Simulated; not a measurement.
# Si2Ni4O8, a composed functional: a self-consistent calculation at fixed positions

Program: an electronic-structure code (development build), plane waves with its own PAW datasets. The cell is a known structure type with other elements put in, at an estimated volume. It was generated, and needn't be a real material.

## Input

Lengths are in Å, energies in eV and positions fractional. Keys for the starting density, mixing and convergence are left out.

```yaml
crystal:
  lattice:
    - [0.0, 5.56539441, 0.0]
    - [4.86367048, -2.78269771, 0.0]
    - [0.0, 0.0, -4.7136473]
  atoms:
    - { symbol: Si, position: [0.333, 0.666, 0.1013] }
    - { symbol: Si, position: [0.667, 0.334, 0.8987] }
    - { symbol: Ni, position: [0.0, 0.0, 0.0] }
    - { symbol: Ni, position: [0.5, 0.0, 0.5] }
    - { symbol: Ni, position: [0.5, 0.5, 0.5] }
    - { symbol: Ni, position: [0.0, 0.5, 0.5] }
    - { symbol: O, position: [0.8194, 0.6388, 0.778] }
    - { symbol: O, position: [0.1806, 0.3612, 0.222] }
    - { symbol: O, position: [0.3341, 0.6682, 0.7647] }
    - { symbol: O, position: [0.6659, 0.3318, 0.2353] }
    - { symbol: O, position: [0.3611, 0.1816, 0.7747] }
    - { symbol: O, position: [0.1795, 0.8184, 0.2253] }
    - { symbol: O, position: [0.6389, 0.8184, 0.2253] }
    - { symbol: O, position: [0.8205, 0.1816, 0.7747] }
kpoints:
  mp_grid: { grid: [4, 4, 4], shift: [0.0, 0.0, 0.0] }
magnetization:
  spin_polarized: false
scf:
  occupations: { method: tetrahedron }
  lower_state_search: "off"
hamiltonian:
  pseudopotentials: { kind: paw }
  xc: { exchange: { slater: 0.47, rpbe: 0.53 }, correlation: lda }
basis:
  ecutwfc: 420
```

## Result

- Free energy: -29104.7554 eV per cell, -2078.9111 eV per atom (its zero depends on the PAW datasets)
- Valence electrons: 128
- k-points at the start of the run: 24
- Spin: not polarised

Electrons near each atom are the smooth valence density's integral over a sphere (radii in Å: Si 1.40, Ni 1.38, O 0.95). The spheres may overlap, only waves up to 11 Å⁻¹ are summed, and the values aren't ionic charges.

| Atom | Electrons |
|---|---|
| Si 1 | 8.31 |
| Si 2 | 8.31 |
| Ni 3 | 17.80 |
| Ni 4 | 18.17 |
| Ni 5 | 18.18 |
| Ni 6 | 18.18 |
| O 7 | 5.89 |
| O 8 | 5.89 |
| O 9 | 5.91 |
| O 10 | 5.91 |
| O 11 | 5.88 |
| O 12 | 5.88 |
| O 13 | 5.88 |
| O 14 | 5.88 |

Long-wave Fourier components of the smooth valence density, as its integral over the cell times exp(-iG·r), in electrons:

| h k l | d, Å | Re | Im |
|---|---|---|---|
| 0 1 0 | 4.864 | -5.54 | 0.00 |
| 1 0 0 | 4.831 | -5.43 | 0.00 |
| 1 -1 0 | 4.831 | -5.43 | 0.00 |
| 0 0 1 | 4.714 | -21.9 | 0.00 |
| 0 1 1 | 3.385 | 30.1 | 0.00 |
| 0 1 -1 | 3.385 | 24.1 | 0.00 |
| 1 0 1 | 3.374 | 24.4 | 0.00 |
| 1 0 -1 | 3.374 | 30.3 | 0.00 |
| 1 -1 1 | 3.374 | 30.3 | 0.00 |
| 1 -1 -1 | 3.374 | 24.4 | 0.00 |
| 1 1 0 | 2.802 | 2.23 | 0.00 |
| 1 -2 0 | 2.802 | 2.23 | 0.00 |
| 2 -1 0 | 2.783 | 2.15 | 0.00 |
| 0 2 0 | 2.432 | 32.7 | 0.00 |

This state isn't known to be the ground state.
